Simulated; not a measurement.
# CuGa3, r2SCAN: a self-consistent calculation at fixed positions

Program: an electronic-structure code (development build), plane waves with its own PAW datasets. The cell is a crystal's, with a point defect. It was generated, and needn't be a real material.

## Input

Lengths are in Å, energies in eV and positions fractional. Keys for the starting density, mixing and convergence are left out.

```yaml
crystal:
  lattice:
    - [0.006498, 4.18042, -0.114051]
    - [4.535843, 0.006498, 0.106549]
    - [2.137452, 2.236592, -5.584261]
  atoms:
    - { symbol: Cu, position: [0.526366, 0.522936, 0.960453] }
    - { symbol: Ga, position: [0.882659, 0.396097, 0.218911] }
    - { symbol: Ga, position: [0.384262, 0.887114, 0.23005] }
    - { symbol: Ga, position: [0.75406, 0.743767, 0.500332] }
kpoints:
  mp_grid: { grid: [5, 4, 3], shift: [0.5, 0.0, 0.5] }
magnetization:
  spin_polarized: false
scf:
  occupations: { method: fermi_dirac }
  lower_state_search: "off"
hamiltonian:
  pseudopotentials: { kind: paw }
  xc: r2scan
basis:
  ecutwfc: 500
```

## Result

- Free energy: -18000.3159 eV per cell, -4500.0790 eV per atom (its zero depends on the PAW datasets)
- Energy extrapolated to zero smearing: -18000.2803 eV per cell
- Valence electrons: 58
- k-points at the start of the run: 31
- Spin: not polarised

Electrons near each atom are the smooth valence density's integral over a sphere (radii in Å: Cu 1.40, Ga 1.40). The spheres may overlap, only waves up to 11 Å⁻¹ are summed, and the values aren't ionic charges.

| Atom | Electrons |
|---|---|
| Cu 1 | 18.37 |
| Ga 2 | 11.88 |
| Ga 3 | 11.89 |
| Ga 4 | 11.94 |

Long-wave Fourier components of the smooth valence density, as its integral over the cell times exp(-iG·r), in electrons:

| h k l | d, Å | Re | Im |
|---|---|---|---|
| 0 0 1 | 5.570 | 9.08 | -18.2 |
| 0 1 0 | 4.269 | -17.1 | 13.4 |
| 0 1 1 | 4.130 | -15.9 | -12.3 |
| 1 0 1 | 3.980 | -15.9 | -11.0 |
| 1 0 0 | 3.844 | -15.5 | 12.8 |
| 1 1 1 | 3.079 | 5.59 | -0.85 |
| 1 -1 0 | 3.064 | 5.64 | -1.85 |
| 0 1 -1 | 2.942 | -14.0 | -4.06 |
| 1 0 2 | 2.851 | -12.0 | 3.53 |
| 0 1 2 | 2.808 | -14.3 | 4.31 |
| 0 0 2 | 2.785 | 4.46 | 1.19 |
| 1 -1 1 | 2.769 | 1.41 | 20.6 |
| 1 0 -1 | 2.705 | -12.5 | -2.70 |
| 1 1 2 | 2.702 | 2.33 | 19.3 |

This state isn't known to be the ground state.
